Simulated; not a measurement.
# Sr2Yb4Ni4, PBE: a self-consistent calculation at fixed positions

Program: an electronic-structure code (development build), plane waves with its own PAW datasets. The cell is a known structure type with other elements put in, at an estimated volume. It was generated, and needn't be a real material.

## Input

Lengths are in Å, energies in eV and positions fractional. Keys for the starting density, mixing and convergence are left out.

```yaml
crystal:
  lattice:
    - [0.0, 5.21732128, 3.34376839]
    - [0.0, -5.21732128, 3.34376839]
    - [5.94909992, 0.0, -3.34376839]
  atoms:
    - { symbol: Sr, position: [0.0, 0.0, 0.0] }
    - { symbol: Sr, position: [0.75, 0.25, 0.5] }
    - { symbol: Yb, position: [0.323, 0.677, 0.0] }
    - { symbol: Yb, position: [0.677, 0.323, 0.0] }
    - { symbol: Yb, position: [0.427, 0.573, 0.5] }
    - { symbol: Yb, position: [0.073, 0.927, 0.5] }
    - { symbol: Ni, position: [0.3698, 0.3698, 0.7396] }
    - { symbol: Ni, position: [0.6302, 0.6302, 0.2604] }
    - { symbol: Ni, position: [0.3802, 0.8802, 0.7604] }
    - { symbol: Ni, position: [0.1198, 0.6198, 0.2396] }
kpoints:
  mp_grid: { grid: [4, 4, 3], shift: [0.0, 0.0, 0.5] }
magnetization:
  spin_polarized: true
scf:
  occupations: { method: fermi_dirac }
hamiltonian:
  pseudopotentials: { kind: paw }
  xc: pbe
basis:
  ecutwfc: 420
```

## Result

- Free energy: -85621.7009 eV per cell, -8562.1701 eV per atom (its zero depends on the PAW datasets)
- Energy extrapolated to zero smearing: -85621.4291 eV per cell
- Valence electrons: 188
- k-points at the start of the run: 17
- Spin: collinear, with every site's spin moment under 0.01 μB

Electrons near each atom are the smooth valence density's integral over a sphere (radii in Å: Sr 1.40, Yb 1.40, Ni 1.38). The spheres may overlap, only waves up to 11 Å⁻¹ are summed, and the values aren't ionic charges.

| Atom | Electrons |
|---|---|
| Sr 1 | 8.08 |
| Sr 2 | 8.08 |
| Yb 3 | 22.60 |
| Yb 4 | 22.60 |
| Yb 5 | 22.60 |
| Yb 6 | 22.60 |
| Ni 7 | 18.12 |
| Ni 8 | 18.12 |
| Ni 9 | 18.12 |
| Ni 10 | 18.12 |

Long-wave Fourier components of the smooth valence density, as its integral over the cell times exp(-iG·r), in electrons:

| h k l | d, Å | Re | Im |
|---|---|---|---|
| 0 1 0 | 5.089 | -33.2 | 33.2 |
| 0 1 -1 | 5.089 | -33.2 | -33.2 |
| 1 0 0 | 5.089 | -33.2 | -33.2 |
| 1 0 -1 | 5.089 | -33.2 | 33.2 |
| 1 -1 1 | 3.923 | -37.6 | 0.00 |
| 1 -1 -1 | 3.923 | -37.6 | 0.00 |
| 0 1 1 | 3.242 | 11.8 | 11.8 |
| 0 1 -2 | 3.242 | 11.8 | -11.8 |
| 1 0 1 | 3.242 | 11.8 | -11.8 |
| 1 0 -2 | 3.242 | 11.8 | 11.8 |
| 1 -2 0 | 2.987 | 18.0 | -18.0 |
| 1 -2 1 | 2.987 | 18.0 | 18.0 |
| 2 -1 0 | 2.987 | 18.0 | -18.0 |
| 2 -1 -1 | 2.987 | 18.0 | 18.0 |

This state isn't known to be the ground state.
